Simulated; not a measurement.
# Fe2, HSE06: a self-consistent calculation at fixed positions

Program: an electronic-structure code (development build), plane waves with its own PAW datasets. The cell is a known structure type with other elements put in, at an estimated volume. It was generated, and needn't be a real material.

## Input

Lengths are in Å, energies in eV and positions fractional. Keys for the starting density, mixing and convergence are left out.

```yaml
crystal:
  lattice:
    - [1.308511, 2.266405, 0.0]
    - [-1.308511, 2.266405, 0.0]
    - [0.0, 0.0, 4.132392]
  atoms:
    - { symbol: Fe, position: [0.33333, 0.33334, 0.25], spin: 4.0 }
    - { symbol: Fe, position: [0.66666, 0.66667, 0.75], spin: -4.0 }
kpoints:
  mp_grid: { grid: [8, 8, 4], shift: [0, 0, 0] }
magnetization:
  spin_polarized: true
scf:
  occupations: { method: fermi_dirac }
hamiltonian:
  pseudopotentials: { kind: paw }
  xc: hse06
basis:
  ecutwfc: 420
```

## Result

- Free energy: -8957.8002 eV per cell, -4478.9001 eV per atom (its zero depends on the PAW datasets)
- Energy extrapolated to zero smearing: -8957.7874 eV per cell
- Valence electrons: 32
- k-points at the start of the run: 30
- Spin: collinear
- Total spin moment of the cell: about 6.1 μB

Electrons near each atom are the smooth valence density's integral over a sphere (radii in Å: Fe 1.40). The spheres may overlap, only waves up to 11 Å⁻¹ are summed, and the values aren't ionic charges. The spin moments are the program's own, from other spheres that don't overlap.

| Atom | Electrons | Spin moment, μB |
|---|---|---|
| Fe 1 | 15.82 | 3.19 |
| Fe 2 | 15.82 | 3.19 |

Long-wave Fourier components of the smooth valence density, as its integral over the cell times exp(-iG·r), in electrons:

| h k l | d, Å | Re | Im |
|---|---|---|---|
| 0 1 0 | 2.266 | -9.36 | 0.00 |
| 1 0 0 | 2.266 | -9.36 | 0.00 |
| 1 1 0 | 2.266 | -9.36 | 0.00 |
| 0 0 2 | 2.066 | -17.2 | 0.00 |
| 0 1 1 | 1.987 | -14.4 | 0.00 |
| 0 1 -1 | 1.987 | 14.4 | 0.00 |
| 1 0 1 | 1.987 | -14.4 | 0.00 |
| 1 0 -1 | 1.987 | 14.4 | 0.00 |
| 1 1 1 | 1.987 | 14.4 | 0.00 |
| 1 1 -1 | 1.987 | -14.4 | 0.00 |
| 0 1 2 | 1.527 | 6.11 | 0.00 |
| 0 1 -2 | 1.527 | 6.11 | 0.00 |
| 1 0 2 | 1.527 | 6.11 | 0.00 |
| 1 0 -2 | 1.527 | 6.11 | 0.00 |

This state isn't known to be the ground state.
